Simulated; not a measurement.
# DyH2, a composed functional: a self-consistent calculation at fixed positions

Program: an electronic-structure code (development build), plane waves with its own PAW datasets. The cell matches entry 9009011 of the Crystallography Open Database, at 1.002 times its volume per atom.

## Input

Lengths are in Å, energies in eV and positions fractional. Keys for the starting density, mixing and convergence are left out.

```yaml
crystal:
  lattice:
    - [0.0, 2.602511, 2.602511]
    - [2.602511, 0.0, 2.602511]
    - [2.602511, 2.602511, 0.0]
  atoms:
    - { symbol: Dy, position: [0.0, 0.0, 0.0] }
    - { symbol: H, position: [0.25, 0.25, 0.25] }
    - { symbol: H, position: [0.75, 0.75, 0.75] }
kpoints:
  mp_grid: { grid: [6, 6, 6], shift: [0.0, 0.0, 0.0] }
magnetization:
  spin_polarized: false
scf:
  occupations: { method: fermi_dirac, width: 0.091 }
  lower_state_search: "off"
hamiltonian:
  pseudopotentials: { kind: paw }
  xc:
    exchange: { pbe: { weight: 1.0, kappa: 1.199, mu: 0.2783 } }
    correlation: { pbe: { weight: 1.0, beta: 0.0853 } }
basis:
  ecutwfc: 420
```

## Result

- Free energy: -10708.7092 eV per cell, -3569.5697 eV per atom (its zero depends on the PAW datasets)
- Energy extrapolated to zero smearing: -10708.4505 eV per cell
- Valence electrons: 22
- k-points at the start of the run: 16
- Spin: not polarised

Electrons near each atom are the smooth valence density's integral over a sphere (radii in Å: Dy 1.40, H 0.66). The spheres may overlap, only waves up to 11 Å⁻¹ are summed, and the values aren't ionic charges.

| Atom | Electrons |
|---|---|
| Dy 1 | 17.93 |
| H 2 | 0.71 |
| H 3 | 0.71 |

Long-wave Fourier components of the smooth valence density, as its integral over the cell times exp(-iG·r), in electrons:

| h k l | d, Å | Re | Im |
|---|---|---|---|
| 0 0 1 | 3.005 | 12.7 | 0.00 |
| 0 1 0 | 3.005 | 12.7 | 0.00 |
| 1 0 0 | 3.005 | 12.7 | 0.00 |
| 1 1 1 | 3.005 | 12.7 | 0.00 |
| 0 1 1 | 2.603 | 9.96 | 0.00 |
| 1 0 1 | 2.603 | 9.96 | 0.00 |
| 1 1 0 | 2.603 | 9.96 | 0.00 |
| 0 1 -1 | 1.840 | 8.68 | 0.00 |
| 1 0 -1 | 1.840 | 8.68 | 0.00 |
| 1 1 2 | 1.840 | 8.68 | 0.00 |
| 1 2 1 | 1.840 | 8.68 | 0.00 |
| 1 -1 0 | 1.840 | 8.68 | 0.00 |
| 2 1 1 | 1.840 | 8.68 | 0.00 |
| 0 1 2 | 1.569 | 6.00 | 0.00 |

This state isn't known to be the ground state.
